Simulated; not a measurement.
# Pb4Co2Te2O12, PBEsol +U: a self-consistent calculation at fixed positions

Program: an electronic-structure code (development build), plane waves with its own PAW datasets. The cell is a crystal's, with a point defect. It was generated, and needn't be a real material.

## Input

Lengths are in Å, energies in eV and positions fractional. Keys for the starting density, mixing and convergence are left out.

```yaml
crystal:
  lattice:
    - [-5.69238, 0.125648, 7.967448]
    - [2.90668, -2.83848, 3.982073]
    - [2.889717, 2.930204, 4.058948]
  atoms:
    - { symbol: Pb, position: [0.379635, 0.886313, 0.865648] }
    - { symbol: Pb, position: [0.868098, 0.368436, 0.398589] }
    - { symbol: Pb, position: [0.128394, 0.629567, 0.62951] }
    - { symbol: Pb, position: [0.631338, 0.143187, 0.070077] }
    - { symbol: Co, position: [0.994814, 0.972743, 0.018968], spin: 3.0 }
    - { symbol: Co, position: [0.512766, 0.504378, 0.497575], spin: 3.0 }
    - { symbol: Te, position: [0.253111, 0.243386, 0.271522] }
    - { symbol: O, position: [0.754222, 0.738215, 0.751323] }
    - { symbol: O, position: [0.376179, 0.363311, 0.887578] }
    - { symbol: O, position: [0.883654, 0.888279, 0.356244] }
    - { symbol: O, position: [0.126442, 0.59013, 0.152475] }
    - { symbol: O, position: [0.625219, 0.133959, 0.64835] }
    - { symbol: O, position: [0.131355, 0.146461, 0.608834] }
    - { symbol: O, position: [0.628571, 0.645321, 0.122128] }
    - { symbol: O, position: [0.369458, 0.899945, 0.349424] }
    - { symbol: O, position: [0.88734, 0.409189, 0.86253] }
    - { symbol: O, position: [0.128999, 0.127324, 0.123781] }
    - { symbol: Te, position: [0.642594, 0.632194, 0.616741] }
    - { symbol: O, position: [0.356156, 0.37804, 0.379592] }
    - { symbol: O, position: [0.879686, 0.872824, 0.889087] }
kpoints:
  mp_grid: { grid: [2, 4, 4], shift: [0.0, 0.5, 0.0] }
magnetization:
  spin_polarized: true
scf:
  occupations: { method: fermi_dirac }
hamiltonian:
  pseudopotentials: { kind: paw }
  xc: pbesol
  hubbard:
    projectors: all-electron-ortho-atomic
    sites: [{ species: Co, l: d, u_eff: 3.47 }]
basis:
  ecutwfc: 420
```

## Result

- Free energy: -77711.0931 eV per cell, -3885.5547 eV per atom (its zero depends on the PAW datasets)
- Energy extrapolated to zero smearing: -77710.9960 eV per cell
- Valence electrons: 194
- k-points at the start of the run: 16
- Spin: collinear
- Total spin moment of the cell: about 0.2 μB

Electrons near each atom are the smooth valence density's integral over a sphere (radii in Å: Pb 1.40, Co 1.39, Te 1.40, O 0.95). The spheres may overlap, only waves up to 11 Å⁻¹ are summed, and the values aren't ionic charges. The spin moments are the program's own, from other spheres that don't overlap.

| Atom | Electrons | Spin moment, μB |
|---|---|---|
| Pb 1 | 11.78 | -0.01 |
| Pb 2 | 11.82 | -0.01 |
| Pb 3 | 11.73 | 0.00 |
| Pb 4 | 11.89 | -0.01 |
| Co 5 | 16.90 | 2.30 |
| Co 6 | 17.21 | -2.00 |
| Te 7 | 15.49 | 0.00 |
| O 8 | 5.45 | -0.07 |
| O 9 | 5.61 | -0.03 |
| O 10 | 5.48 | -0.02 |
| O 11 | 5.67 | 0.03 |
| O 12 | 5.49 | 0.03 |
| O 13 | 5.71 | 0.01 |
| O 14 | 5.44 | 0.08 |
| O 15 | 5.69 | -0.02 |
| O 16 | 5.38 | -0.20 |
| O 17 | 5.59 | 0.00 |
| Te 18 | 14.94 | -0.02 |
| O 19 | 5.76 | -0.01 |
| O 20 | 5.47 | 0.19 |

Long-wave Fourier components of the smooth valence density, as its integral over the cell times exp(-iG·r), in electrons:

| h k l | d, Å | Re | Im |
|---|---|---|---|
| 1 0 0 | 9.275 | -4.68 | -0.32 |
| 0 0 1 | 4.938 | -5.62 | -1.32 |
| 0 1 0 | 4.891 | -5.49 | -1.69 |
| 1 1 1 | 4.862 | 3.92 | 17.0 |
| 1 0 1 | 4.739 | 4.66 | -7.67 |
| 0 1 1 | 4.695 | 16.7 | -5.51 |
| 2 0 0 | 4.638 | 6.54 | -7.68 |
| 1 1 0 | 4.620 | 6.55 | -5.76 |
| 1 -1 0 | 4.082 | 33.1 | -5.43 |
| 1 0 -1 | 4.057 | 33.4 | 5.13 |
| 2 1 1 | 4.001 | 20.0 | -3.33 |
| 2 0 1 | 3.746 | 11.1 | 10.9 |
| 1 -1 -1 | 3.735 | -8.51 | 7.38 |
| 2 1 0 | 3.648 | 5.86 | 18.3 |

This state isn't known to be the ground state.
